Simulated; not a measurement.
# ICsCl2, r2SCAN: a self-consistent calculation at fixed positions

Program: an electronic-structure code (development build), plane waves with its own PAW datasets. The cell matches entry 2106471 of the Crystallography Open Database, at 0.989 times its volume per atom.

## Input

Lengths are in Å, energies in eV and positions fractional. Keys for the starting density, mixing and convergence are left out.

```yaml
crystal:
  lattice:
    - [5.449382, 0.0, 0.0]
    - [1.803796, 5.142188, 0.0]
    - [1.803796, 1.278806, 4.98064]
  atoms:
    - { symbol: I, position: [0.5, 0.5, 0.5] }
    - { symbol: Cs, position: [0.0, 0.0, 0.0] }
    - { symbol: Cl, position: [0.2913, 0.2913, 0.2913] }
    - { symbol: Cl, position: [0.7087, 0.7087, 0.7087] }
kpoints:
  mp_grid: { grid: [4, 4, 4], shift: [0.5, 0.5, 0.5] }
magnetization:
  spin_polarized: false
scf:
  occupations: { method: fermi_dirac, width: 0.0509 }
  lower_state_search: "off"
hamiltonian:
  pseudopotentials: { kind: paw }
  xc: r2scan
basis:
  ecutwfc: 500
```

## Result

- Free energy: -15386.2435 eV per cell, -3846.5609 eV per atom (its zero depends on the PAW datasets)
- Energy extrapolated to zero smearing: -15386.2435 eV per cell
- Valence electrons: 40
- k-points at the start of the run: 10
- Spin: not polarised

Electrons near each atom are the smooth valence density's integral over a sphere (radii in Å: I 1.40, Cs 1.40, Cl 1.28). The spheres may overlap, only waves up to 11 Å⁻¹ are summed, and the values aren't ionic charges.

| Atom | Electrons |
|---|---|
| I 1 | 14.99 |
| Cs 2 | 6.67 |
| Cl 3 | 6.19 |
| Cl 4 | 6.19 |

Long-wave Fourier components of the smooth valence density, as its integral over the cell times exp(-iG·r), in electrons:

| h k l | d, Å | Re | Im |
|---|---|---|---|
| 0 0 1 | 4.981 | -10.8 | 0.00 |
| 0 1 0 | 4.981 | -10.8 | 0.00 |
| 1 0 0 | 4.981 | -10.8 | 0.00 |
| 0 1 1 | 4.063 | 8.72 | 0.00 |
| 1 0 1 | 4.063 | 8.72 | 0.00 |
| 1 1 0 | 4.063 | 8.72 | 0.00 |
| 1 1 1 | 4.056 | -0.97 | 0.00 |
| 0 1 -1 | 3.152 | 21.0 | 0.00 |
| 1 0 -1 | 3.152 | 21.0 | 0.00 |
| 1 -1 0 | 3.152 | 21.0 | 0.00 |
| 1 1 -1 | 2.663 | -8.07 | 0.00 |
| 1 -1 1 | 2.663 | -8.07 | 0.00 |
| 1 -1 -1 | 2.663 | -8.07 | 0.00 |
| 2 1 1 | 2.657 | 14.4 | 0.00 |

This state isn't known to be the ground state.
